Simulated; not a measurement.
# TiS2Li, PBE with spin-orbit coupling: a self-consistent calculation at fixed positions

Program: an electronic-structure code (development build), plane waves with its own PAW datasets. The cell matches entry 1508368 of the Crystallography Open Database, at 1.032 times its volume per atom.

## Input

Lengths are in Å, energies in eV and positions fractional. Keys for the starting density, mixing and convergence are left out.

```yaml
crystal:
  lattice:
    - [3.44393559, 0.0, 0.0]
    - [-1.7219678, 2.98253776, 0.0]
    - [0.0, 0.0, 5.75916093]
  atoms:
    - { symbol: Ti, position: [0.0, 0.0, 0.0], spin: 1, spin_axis: [0.0, 0.0, 1.0] }
    - { symbol: S, position: [0.3333, 0.6667, 0.25] }
    - { symbol: S, position: [0.6667, 0.3333, 0.75] }
    - { symbol: Li, position: [0.0, 0.0, 0.5] }
kpoints:
  mp_grid: { grid: [6, 6, 3], shift: [0.0, 0.0, 0.0] }
magnetization:
  noncollinear: true
  spin_orbit: true
scf:
  occupations: { method: gaussian, width: 0.1078 }
hamiltonian:
  pseudopotentials: { kind: paw_fr }
  xc: pbe
basis:
  ecutwfc: 420
```

## Result

- Free energy: -4514.2059 eV per cell, -1128.5515 eV per atom (its zero depends on the PAW datasets)
- Energy extrapolated to zero smearing: -4514.1979 eV per cell
- Valence electrons: 27
- k-points at the start of the run: 34
- Spin: spinor wavefunctions, with every site's spin moment under 0.01 μB

Electrons near each atom are the smooth valence density's integral over a sphere (radii in Å: Ti 1.40, S 1.32, Li 1.40). The spheres may overlap, only waves up to 11 Å⁻¹ are summed, and the values aren't ionic charges.

| Atom | Electrons |
|---|---|
| Ti 1 | 11.10 |
| S 2 | 5.51 |
| S 3 | 5.51 |
| Li 4 | 3.15 |

Long-wave Fourier components of the smooth valence density, as its integral over the cell times exp(-iG·r), in electrons:

| h k l | d, Å | Re | Im |
|---|---|---|---|
| 0 0 1 | 5.759 | 7.67 | 0.00 |
| 0 1 0 | 2.982 | 6.48 | 0.00 |
| 1 0 0 | 2.982 | 6.48 | 0.00 |
| 1 -1 0 | 2.982 | 6.48 | 0.00 |
| 0 0 2 | 2.880 | 3.84 | 0.00 |
| 0 1 1 | 2.648 | 8.38 | 0.00 |
| 0 1 -1 | 2.648 | 1.19 | 0.00 |
| 1 0 1 | 2.648 | 1.19 | 0.00 |
| 1 0 -1 | 2.648 | 8.38 | 0.00 |
| 1 -1 1 | 2.648 | 8.38 | 0.00 |
| 1 -1 -1 | 2.648 | 1.19 | 0.00 |
| 0 1 2 | 2.072 | 7.50 | 0.00 |
| 0 1 -2 | 2.072 | 7.42 | 0.00 |
| 1 0 2 | 2.072 | 7.42 | 0.00 |

This state isn't known to be the ground state.
